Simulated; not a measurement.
# HSnGaCa, PBE: a self-consistent calculation at fixed positions

Program: an electronic-structure code (development build), plane waves with its own PAW datasets. The cell is strained, with displaced atoms. It was generated, and needn't be a real material.

## Input

Lengths are in Å, energies in eV and positions fractional. Keys for the starting density, mixing and convergence are left out.

```yaml
crystal:
  lattice:
    - [2.154042, 3.686409, 0.039237]
    - [-2.161339, 3.690622, 0.143458]
    - [-0.11807, 0.119495, 4.872206]
  atoms:
    - { symbol: H, position: [0.658505, 0.675886, 0.959012] }
    - { symbol: Sn, position: [0.328234, 0.33398, 0.444032] }
    - { symbol: Ga, position: [0.671034, 0.661625, 0.613495] }
    - { symbol: Ca, position: [0.001315, 0.989752, 0.00494] }
kpoints:
  mp_grid: { grid: [5, 5, 4], shift: [0.0, 0.5, 0.0] }
magnetization:
  spin_polarized: false
scf:
  occupations: { method: fermi_dirac }
  lower_state_search: "off"
hamiltonian:
  pseudopotentials: { kind: paw }
  xc: pbe
basis:
  ecutwfc: 420
```

## Result

- Free energy: -11641.3677 eV per cell, -2910.3419 eV per atom (its zero depends on the PAW datasets)
- Energy extrapolated to zero smearing: -11641.3664 eV per cell
- Valence electrons: 38
- k-points at the start of the run: 51
- Spin: not polarised

Electrons near each atom are the smooth valence density's integral over a sphere (radii in Å: H 0.66, Sn 1.40, Ga 1.40, Ca 1.40). The spheres may overlap, only waves up to 11 Å⁻¹ are summed, and the values aren't ionic charges.

| Atom | Electrons |
|---|---|
| H 1 | 0.67 |
| Sn 2 | 12.48 |
| Ga 3 | 12.31 |
| Ca 4 | 8.43 |

Long-wave Fourier components of the smooth valence density, as its integral over the cell times exp(-iG·r), in electrons:

| h k l | d, Å | Re | Im |
|---|---|---|---|
| 0 0 1 | 4.864 | -10.4 | 3.40 |
| 0 1 0 | 3.722 | -4.08 | 1.36 |
| 1 0 0 | 3.721 | -3.30 | 0.95 |
| 1 1 0 | 3.685 | -3.97 | -0.85 |
| 0 1 1 | 3.055 | 5.19 | -0.14 |
| 1 1 1 | 3.009 | 20.5 | -2.55 |
| 1 0 -1 | 2.980 | 19.9 | 2.95 |
| 1 0 1 | 2.932 | 4.10 | -0.59 |
| 1 1 -1 | 2.870 | 4.67 | 1.00 |
| 0 1 -1 | 2.865 | 19.6 | 3.48 |
| 0 0 2 | 2.432 | 11.3 | -3.67 |
| 1 -1 0 | 2.156 | 17.5 | -0.45 |
| 1 2 0 | 2.135 | 17.3 | 0.83 |
| 2 1 0 | 2.134 | 17.3 | 0.38 |

This state isn't known to be the ground state.
